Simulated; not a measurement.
# Ti2Se4, a composed functional: a self-consistent calculation at fixed positions

Program: an electronic-structure code (development build), plane waves with its own PAW datasets. The cell is a known structure type with other elements put in, at an estimated volume. It was generated, and needn't be a real material.

## Input

Lengths are in Å, energies in eV and positions fractional. Keys for the starting density, mixing and convergence are left out.

```yaml
crystal:
  lattice:
    - [4.871848, 0.0, 0.0]
    - [0.0, 5.878775, 0.0]
    - [0.0, 0.0, 3.64445]
  atoms:
    - { symbol: Ti, position: [0.0, 0.0, 0.0], spin: 1.0 }
    - { symbol: Ti, position: [0.5, 0.5, 0.5], spin: -1.0 }
    - { symbol: Se, position: [0.2148, 0.3692, 0.0], spin: 0.0 }
    - { symbol: Se, position: [0.7852, 0.6308, 0.0], spin: 0.0 }
    - { symbol: Se, position: [0.7148, 0.1308, 0.5], spin: 0.0 }
    - { symbol: Se, position: [0.2852, 0.8692, 0.5], spin: 0.0 }
kpoints:
  mp_grid: { grid: [4, 3, 5], shift: [0, 0, 0] }
magnetization:
  spin_polarized: true
scf:
  occupations: { method: fermi_dirac }
hamiltonian:
  pseudopotentials: { kind: paw }
  xc: { exchange: pbe, correlation: pbe, exx: { coeff: 0.389 } }
basis:
  ecutwfc: 420
```

## Result

- Free energy: -26887.7429 eV per cell, -4481.2905 eV per atom (its zero depends on the PAW datasets)
- Energy extrapolated to zero smearing: -26887.7403 eV per cell
- Valence electrons: 88
- k-points at the start of the run: 21
- Spin: collinear
- Total spin moment of the cell: about 0.3 μB

Electrons near each atom are the smooth valence density's integral over a sphere (radii in Å: Ti 1.40, Se 1.40). The spheres may overlap, only waves up to 11 Å⁻¹ are summed, and the values aren't ionic charges. The spin moments are the program's own, from other spheres that don't overlap.

| Atom | Electrons | Spin moment, μB |
|---|---|---|
| Ti 1 | 11.37 | 0.45 |
| Ti 2 | 11.34 | 0.13 |
| Se 3 | 15.41 | -0.07 |
| Se 4 | 15.41 | -0.07 |
| Se 5 | 15.42 | -0.08 |
| Se 6 | 15.42 | -0.08 |

Long-wave Fourier components of the smooth valence density, as its integral over the cell times exp(-iG·r), in electrons:

| h k l | d, Å | Re | Im |
|---|---|---|---|
| 0 1 0 | 5.879 | 0.02 | 0.00 |
| 1 1 0 | 3.751 | 9.52 | 0.00 |
| 1 -1 0 | 3.751 | 9.48 | 0.00 |
| 0 0 1 | 3.644 | 0.06 | 0.00 |
| 0 1 1 | 3.098 | -15.4 | 0.00 |
| 0 1 -1 | 3.098 | -15.4 | 0.00 |
| 0 2 0 | 2.939 | 10.9 | 0.00 |
| 1 0 1 | 2.918 | 23.5 | 0.00 |
| 1 0 -1 | 2.918 | 23.5 | 0.00 |
| 1 1 1 | 2.614 | -28.3 | 0.00 |
| 1 1 -1 | 2.614 | -28.3 | 0.00 |
| 1 -1 1 | 2.614 | 28.4 | 0.00 |
| 1 -1 -1 | 2.614 | 28.4 | 0.00 |
| 1 2 0 | 2.517 | 37.4 | 0.00 |

This state isn't known to be the ground state.
